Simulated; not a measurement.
# Ge2BaAl2, PBEsol: a self-consistent calculation at fixed positions

Program: an electronic-structure code (development build), plane waves with its own PAW datasets. The cell is a slab in vacuum. It was generated, and needn't be a real material.

## Input

Lengths are in Å, energies in eV and positions fractional. Keys for the starting density, mixing and convergence are left out.

```yaml
crystal:
  lattice:
    - [4.043972, 0.0, 0.0]
    - [2.06453, -6.981075, 0.0]
    - [0.0, 0.0, 19.71698739]
  atoms:
    - { symbol: Ge, position: [0.3102, 0.360672, 0.48104699] }
    - { symbol: Ge, position: [0.582344, 0.839509, 0.53422203] }
    - { symbol: Ba, position: [0.061299, 0.015679, 0.43110034] }
    - { symbol: Al, position: [0.791098, 0.56393, 0.45728022] }
    - { symbol: Al, position: [0.115542, 0.636444, 0.56889966] }
kpoints:
  mp_grid: { grid: [5, 3, 1], shift: [0.5, 0.5, 0.0] }
magnetization:
  spin_polarized: false
scf:
  occupations: { method: fermi_dirac }
  lower_state_search: "off"
hamiltonian:
  pseudopotentials: { kind: paw }
  xc: pbesol
efield:
  axis: 3
  dipole_correction: true
  amplitude: 0.289
basis:
  ecutwfc: 420
```

## Result

- Free energy: -15416.5280 eV per cell, -3083.3056 eV per atom (its zero depends on the PAW datasets)
- Energy extrapolated to zero smearing: -15416.4622 eV per cell
- Valence electrons: 44
- k-points at the start of the run: 8
- Spin: not polarised

Electrons near each atom are the smooth valence density's integral over a sphere (radii in Å: Ge 1.40, Ba 1.40, Al 1.40). The spheres may overlap, only waves up to 11 Å⁻¹ are summed, and the values aren't ionic charges.

| Atom | Electrons |
|---|---|
| Ge 1 | 13.00 |
| Ge 2 | 13.04 |
| Ba 3 | 7.41 |
| Al 4 | 2.18 |
| Al 5 | 1.98 |

Long-wave Fourier components of the smooth valence density, as its integral over the cell times exp(-iG·r), in electrons:

| h k l | d, Å | Re | Im |
|---|---|---|---|
| 0 0 1 | 19.717 | -41.5 | -2.31 |
| 0 0 2 | 9.858 | 35.0 | 3.70 |
| 0 1 0 | 6.981 | 2.86 | 2.75 |
| 0 1 1 | 6.581 | -6.44 | -2.99 |
| 0 1 -1 | 6.581 | 1.94 | -1.75 |
| 0 0 3 | 6.572 | -26.5 | -3.78 |
| 0 1 2 | 5.697 | 8.43 | 1.91 |
| 0 1 -2 | 5.697 | -7.21 | 0.86 |
| 0 0 4 | 4.929 | 18.2 | 2.69 |
| 0 1 3 | 4.785 | -8.94 | 0.53 |
| 0 1 -3 | 4.785 | 12.1 | -0.75 |
| 0 1 4 | 4.027 | 8.46 | -3.90 |
| 0 1 -4 | 4.027 | -15.9 | 1.56 |
| 0 0 5 | 3.943 | -11.3 | -0.98 |

This state isn't known to be the ground state.
